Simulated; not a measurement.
# Mo2Zn2O8, a composed functional: a self-consistent calculation at fixed positions

Program: an electronic-structure code (development build), plane waves with its own PAW datasets. The cell is a slab in vacuum. It was generated, and needn't be a real material.

## Input

Lengths are in Å, energies in eV and positions fractional. Keys for the starting density, mixing and convergence are left out.

```yaml
crystal:
  lattice:
    - [4.766734, 0.0, 0.0]
    - [-0.259421, -5.767899, 0.0]
    - [0.0, 0.0, 12.313124]
  atoms:
    - { symbol: Mo, position: [0.288425, 0.869078, 0.360863], spin: -1.08 }
    - { symbol: Mo, position: [0.758068, 0.234507, 0.356263], spin: -1.08 }
    - { symbol: Zn, position: [0.76858, 0.711276, 0.155733] }
    - { symbol: Zn, position: [0.277874, 0.305534, 0.155002] }
    - { symbol: O, position: [0.416581, 0.617756, 0.05318] }
    - { symbol: O, position: [0.114463, 0.657261, 0.250612] }
    - { symbol: O, position: [0.601722, 0.42455, 0.254361] }
    - { symbol: O, position: [0.89698, 0.385796, 0.061053] }
    - { symbol: O, position: [0.571632, 0.941204, 0.262407] }
    - { symbol: O, position: [0.947765, 0.876813, 0.036713] }
    - { symbol: O, position: [0.419907, 0.125813, 0.043] }
    - { symbol: O, position: [0.048005, 0.162237, 0.278098] }
kpoints:
  mp_grid: { grid: [4, 3, 1], shift: [0.5, 0.5, 0.0] }
magnetization:
  spin_polarized: true
scf:
  occupations: { method: fermi_dirac }
hamiltonian:
  pseudopotentials: { kind: paw }
  xc:
    exchange: { pbe: { weight: 1.0, kappa: 0.918, mu: 0.1171 } }
    correlation: pbesol
basis:
  ecutwfc: 420
```

## Result

- Free energy: -20803.3802 eV per cell, -1733.6150 eV per atom (its zero depends on the PAW datasets)
- Valence electrons: 100
- Spin: collinear
- Total spin moment of the cell: about 2.1 μB

Electrons near each atom are the smooth valence density's integral over a sphere (radii in Å: Mo 1.40, Zn 1.40, O 0.95). The spheres may overlap, only waves up to 11 Å⁻¹ are summed, and the values aren't ionic charges. The spin moments are the program's own, from other spheres that don't overlap.

| Atom | Electrons | Spin moment, μB |
|---|---|---|
| Mo 1 | 12.72 | -0.88 |
| Mo 2 | 13.21 | -0.26 |
| Zn 3 | 11.52 | 0.06 |
| Zn 4 | 11.59 | 0.06 |
| O 5 | 5.21 | 1.18 |
| O 6 | 5.52 | 0.04 |
| O 7 | 5.63 | -0.02 |
| O 8 | 5.19 | 1.24 |
| O 9 | 5.64 | -0.07 |
| O 10 | 5.20 | 1.21 |
| O 11 | 5.23 | 1.13 |
| O 12 | 5.73 | -0.01 |

Long-wave Fourier components of the smooth valence density, as the integral over the cell of the density times exp(-iG·r), in electrons:

| h k l | d, Å | Re | Im |
|---|---|---|---|
| 0 0 1 | 12.313 | 17.3 | -70.4 |
| 0 0 2 | 6.157 | -16.8 | -6.32 |
| 0 1 0 | 5.768 | 2.52 | -3.26 |
| 0 1 1 | 5.223 | -12.7 | 1.87 |
| 0 1 -1 | 5.223 | -6.85 | 3.32 |
| 1 0 0 | 4.762 | -2.64 | 0.44 |
| 1 0 1 | 4.441 | 1.48 | 1.77 |
| 1 0 -1 | 4.441 | -0.32 | -2.27 |
| 0 1 2 | 4.209 | 5.06 | 17.3 |
| 0 1 -2 | 4.209 | -2.02 | -14.4 |
| 0 0 3 | 4.104 | 15.2 | -8.79 |
| 1 0 2 | 3.767 | 0.52 | -1.98 |
| 1 0 -2 | 3.767 | 0.56 | -1.02 |
| 1 -1 0 | 3.756 | -2.01 | -5.39 |

This state isn't known to be the ground state.
